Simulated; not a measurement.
# Au6Ge2Sr2, r2SCAN: a self-consistent calculation at fixed positions

Program: an electronic-structure code (development build), plane waves with its own PAW datasets. The cell is a slab in vacuum. It was generated, and needn't be a real material.

## Input

Lengths are in Å, energies in eV and positions fractional. Keys for the starting density, mixing and convergence are left out.

```yaml
crystal:
  lattice:
    - [6.357955, 0.0, 0.0]
    - [0.467367, 12.76897, 0.0]
    - [0.0, 0.0, 14.709516]
  atoms:
    - { symbol: Au, position: [0.985732, 0.710984, 0.09087] }
    - { symbol: Au, position: [0.970667, 0.191365, 0.097241] }
    - { symbol: Au, position: [0.52559, 0.18458, 0.097672] }
    - { symbol: Au, position: [0.505755, 0.684929, 0.079803] }
    - { symbol: Au, position: [0.250683, 0.376834, 0.040808] }
    - { symbol: Au, position: [0.714826, 0.005735, 0.138685] }
    - { symbol: Ge, position: [0.212237, 0.513299, 0.163628] }
    - { symbol: Ge, position: [0.739629, 0.84463, 0.037378] }
    - { symbol: Sr, position: [0.222634, 0.940589, 0.065032] }
    - { symbol: Sr, position: [0.780934, 0.421831, 0.090324] }
kpoints:
  mp_grid: { grid: [3, 2, 1], shift: [0.0, 0.0, 0.0] }
magnetization:
  spin_polarized: false
scf:
  occupations: { method: fermi_dirac }
  lower_state_search: "off"
hamiltonian:
  pseudopotentials: { kind: paw }
  xc: r2scan
basis:
  ecutwfc: 500
```

## Result

- Free energy: -94693.8064 eV per cell, -9469.3806 eV per atom (its zero depends on the PAW datasets)
- Energy extrapolated to zero smearing: -94693.7282 eV per cell
- Valence electrons: 162
- k-points at the start of the run: 4
- Spin: not polarised

Electrons near each atom are the smooth valence density's integral over a sphere (radii in Å: Au 1.40, Ge 1.40, Sr 1.40). The spheres may overlap, only waves up to 11 Å⁻¹ are summed, and the values aren't ionic charges.

| Atom | Electrons |
|---|---|
| Au 1 | 17.78 |
| Au 2 | 17.72 |
| Au 3 | 17.75 |
| Au 4 | 17.71 |
| Au 5 | 17.79 |
| Au 6 | 17.84 |
| Ge 7 | 12.61 |
| Ge 8 | 12.91 |
| Sr 9 | 7.87 |
| Sr 10 | 7.93 |

Long-wave Fourier components of the smooth valence density, as its integral over the cell times exp(-iG·r), in electrons:

| h k l | d, Å | Re | Im |
|---|---|---|---|
| 0 0 1 | 14.710 | 129 | -83.3 |
| 0 1 0 | 12.769 | 1.89 | -1.33 |
| 0 1 1 | 9.643 | -1.20 | -1.90 |
| 0 1 -1 | 9.643 | 4.57 | 2.20 |
| 0 0 2 | 7.355 | 55.5 | -120 |
| 0 2 0 | 6.385 | -15.8 | -7.14 |
| 0 1 2 | 6.373 | -3.66 | -0.96 |
| 0 1 -2 | 6.373 | 3.31 | 8.18 |
| 1 0 0 | 6.354 | 1.05 | 7.91 |
| 0 2 1 | 5.857 | -34.2 | -0.57 |
| 0 2 -1 | 5.857 | -6.49 | -1.28 |
| 1 0 1 | 5.833 | 6.16 | 4.44 |
| 1 0 -1 | 5.833 | -6.05 | 7.81 |
| 1 1 0 | 5.773 | -16.1 | 35.7 |

This state isn't known to be the ground state.
